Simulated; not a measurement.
# Sb8Te8I7, r2SCAN: a self-consistent calculation at fixed positions

Program: an electronic-structure code (development build), plane waves with its own PAW datasets. The cell is a crystal's, with a point defect. It was generated, and needn't be a real material.

## Input

Lengths are in Å, energies in eV and positions fractional. Keys for the starting density, mixing and convergence are left out.

```yaml
crystal:
  lattice:
    - [15.347493, -0.15152, -0.006243]
    - [1.53917, 7.049164, -0.006948]
    - [-2.371525, -2.039458, 8.113918]
  atoms:
    - { symbol: Sb, position: [0.390492, 0.48009, 0.588163] }
    - { symbol: Sb, position: [0.379352, 0.548973, 0.045145] }
    - { symbol: Sb, position: [0.880107, 0.563498, 0.568731] }
    - { symbol: Sb, position: [0.879664, 0.519328, 0.089922] }
    - { symbol: Sb, position: [0.121889, 0.511748, 0.953888] }
    - { symbol: Sb, position: [0.119517, 0.467811, 0.415998] }
    - { symbol: Sb, position: [0.620821, 0.498854, 0.961125] }
    - { symbol: Sb, position: [0.631898, 0.465492, 0.453358] }
    - { symbol: Te, position: [0.022981, 0.234745, 0.566292] }
    - { symbol: Te, position: [0.050848, 0.246603, 0.088832] }
    - { symbol: Te, position: [0.550689, 0.263864, 0.577019] }
    - { symbol: Te, position: [0.552857, 0.232548, 0.06184] }
    - { symbol: Te, position: [0.453435, 0.725423, 0.913218] }
    - { symbol: Te, position: [0.486178, 0.770893, 0.440601] }
    - { symbol: Te, position: [0.937546, 0.714456, 0.868817] }
    - { symbol: Te, position: [0.93769, 0.73051, 0.431957] }
    - { symbol: I, position: [0.321634, 0.22032, 0.228818] }
    - { symbol: I, position: [0.805536, 0.174267, 0.205422] }
    - { symbol: I, position: [0.794724, 0.245601, 0.700475] }
    - { symbol: I, position: [0.180353, 0.754671, 0.288028] }
    - { symbol: I, position: [0.188304, 0.806895, 0.801916] }
    - { symbol: I, position: [0.678811, 0.770965, 0.289295] }
    - { symbol: I, position: [0.687518, 0.756727, 0.775993] }
kpoints:
  mp_grid: { grid: [2, 3, 3], shift: [0.5, 0.5, 0.0] }
magnetization:
  spin_polarized: false
scf:
  occupations: { method: fermi_dirac }
  lower_state_search: "off"
hamiltonian:
  pseudopotentials: { kind: paw }
  xc: r2scan
total_charge: -2
basis:
  ecutwfc: 500
```

## Result

- Free energy: -160632.3849 eV per cell, -6984.0167 eV per atom (its zero depends on the PAW datasets)
- Energy extrapolated to zero smearing: -160632.2625 eV per cell
- Valence electrons: 369
- k-points at the start of the run: 9
- Spin: not polarised

Electrons near each atom are the smooth valence density's integral over a sphere (radii in Å: Sb 1.40, Te 1.40, I 1.40). The spheres may overlap, only waves up to 11 Å⁻¹ are summed, and the values aren't ionic charges.

| Atom | Electrons |
|---|---|
| Sb 1 | 13.02 |
| Sb 2 | 13.02 |
| Sb 3 | 13.46 |
| Sb 4 | 12.90 |
| Sb 5 | 12.88 |
| Sb 6 | 12.91 |
| Sb 7 | 12.99 |
| Sb 8 | 13.01 |
| Te 9 | 14.04 |
| Te 10 | 14.06 |
| Te 11 | 14.23 |
| Te 12 | 14.05 |
| Te 13 | 14.29 |
| Te 14 | 14.05 |
| Te 15 | 14.22 |
| Te 16 | 14.36 |
| I 17 | 15.10 |
| I 18 | 15.07 |
| I 19 | 15.12 |
| I 20 | 15.10 |
| I 21 | 15.08 |
| I 22 | 15.10 |
| I 23 | 15.11 |

Long-wave Fourier components of the smooth valence density, as its integral over the cell times exp(-iG·r), in electrons:

| h k l | d, Å | Re | Im |
|---|---|---|---|
| 1 0 0 | 14.637 | 1.96 | 26.8 |
| 0 0 1 | 8.111 | -1.29 | -11.2 |
| 1 0 -1 | 7.892 | 10.6 | -13.2 |
| 2 0 0 | 7.319 | 24.8 | -14.6 |
| 0 1 0 | 6.845 | -87.5 | 19.6 |
| 1 1 0 | 6.552 | 8.09 | -2.22 |
| 1 0 1 | 6.499 | -18.7 | -13.7 |
| 1 1 -1 | 6.229 | 2.22 | -22.3 |
| 2 0 -1 | 6.172 | -6.79 | -12.1 |
| 0 1 -1 | 6.015 | 18.6 | 10.0 |
| 1 -1 0 | 5.899 | -8.45 | 0.27 |
| 2 1 -1 | 5.485 | -24.4 | 11.1 |
| 2 1 0 | 5.378 | -19.4 | -11.2 |
| 1 -1 1 | 5.074 | 2.25 | 2.20 |

This state isn't known to be the ground state.
